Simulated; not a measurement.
# NbSe2In, ωPBEh: a self-consistent calculation at fixed positions

Program: an electronic-structure code (development build), plane waves with its own PAW datasets. The cell is a known structure type with other elements put in, at an estimated volume. It was generated, and needn't be a real material.

## Input

Lengths are in Å, energies in eV and positions fractional. Keys for the starting density, mixing and convergence are left out.

```yaml
crystal:
  lattice:
    - [3.349508, 0.0, 0.0]
    - [-1.674754, 2.900762, 0.0]
    - [0.0, 0.0, 9.104042]
  atoms:
    - { symbol: Nb, position: [0.3333, 0.6667, 0.5], spin: 1.0 }
    - { symbol: Se, position: [0.0, 0.0, 0.31] }
    - { symbol: Se, position: [0.0, 0.0, 0.69] }
    - { symbol: In, position: [0.0, 0.0, 0.0] }
kpoints:
  mp_grid: { grid: [4, 4, 1], shift: [0, 0, 0] }
magnetization:
  spin_polarized: true
scf:
  occupations: { method: gaussian, width: 0.2145 }
hamiltonian:
  pseudopotentials: { kind: paw }
  xc: wpbeh
basis:
  ecutwfc: 420
```

## Result

The hybrid ran on the mesh above. Its free energy and density were then corrected to a 6×6×2 mesh, by adding the change that a PBE run showed between the two meshes.

- Free energy: -21095.0236 eV per cell, -5273.7559 eV per atom (its zero depends on the PAW datasets)
- Valence electrons: 58
- k-points at the start of the run: 7
- Spin: collinear
- Total spin moment of the cell: about 0.2 μB

Electrons near each atom are the smooth valence density's integral over a sphere (radii in Å: Nb 1.40, Se 1.40, In 1.40). The spheres may overlap, only waves up to 11 Å⁻¹ are summed, and the values aren't ionic charges. The spin moments are the program's own, from other spheres that don't overlap.

| Atom | Electrons | Spin moment, μB |
|---|---|---|
| Nb 1 | 11.45 | 0.06 |
| Se 2 | 15.22 | 0.01 |
| Se 3 | 15.22 | 0.01 |
| In 4 | 11.30 | 0.01 |

Long-wave Fourier components of the smooth valence density, as the integral over the cell of the density times exp(-iG·r), in electrons:

| h k l | d, Å | Re | Im |
|---|---|---|---|
| 0 0 1 | 9.104 | -11.1 | 0.00 |
| 0 0 2 | 4.552 | -0.03 | 0.00 |
| 0 0 3 | 3.035 | 20.7 | 0.00 |
| 0 1 0 | 2.901 | 25.3 | 5.61 |
| 1 0 0 | 2.901 | 25.3 | -5.61 |
| 1 -1 0 | 2.901 | 25.3 | 5.60 |
| 0 1 1 | 2.764 | 2.45 | -5.27 |
| 0 1 -1 | 2.764 | 2.45 | -5.27 |
| 1 0 1 | 2.764 | 2.45 | 5.27 |
| 1 0 -1 | 2.764 | 2.45 | 5.27 |
| 1 -1 1 | 2.764 | 2.46 | -5.27 |
| 1 -1 -1 | 2.764 | 2.46 | -5.27 |
| 0 1 2 | 2.446 | -10.1 | 4.42 |
| 0 1 -2 | 2.446 | -10.1 | 4.42 |

This state isn't known to be the ground state. The atoms' spin moments are those before the correction to the finer mesh.
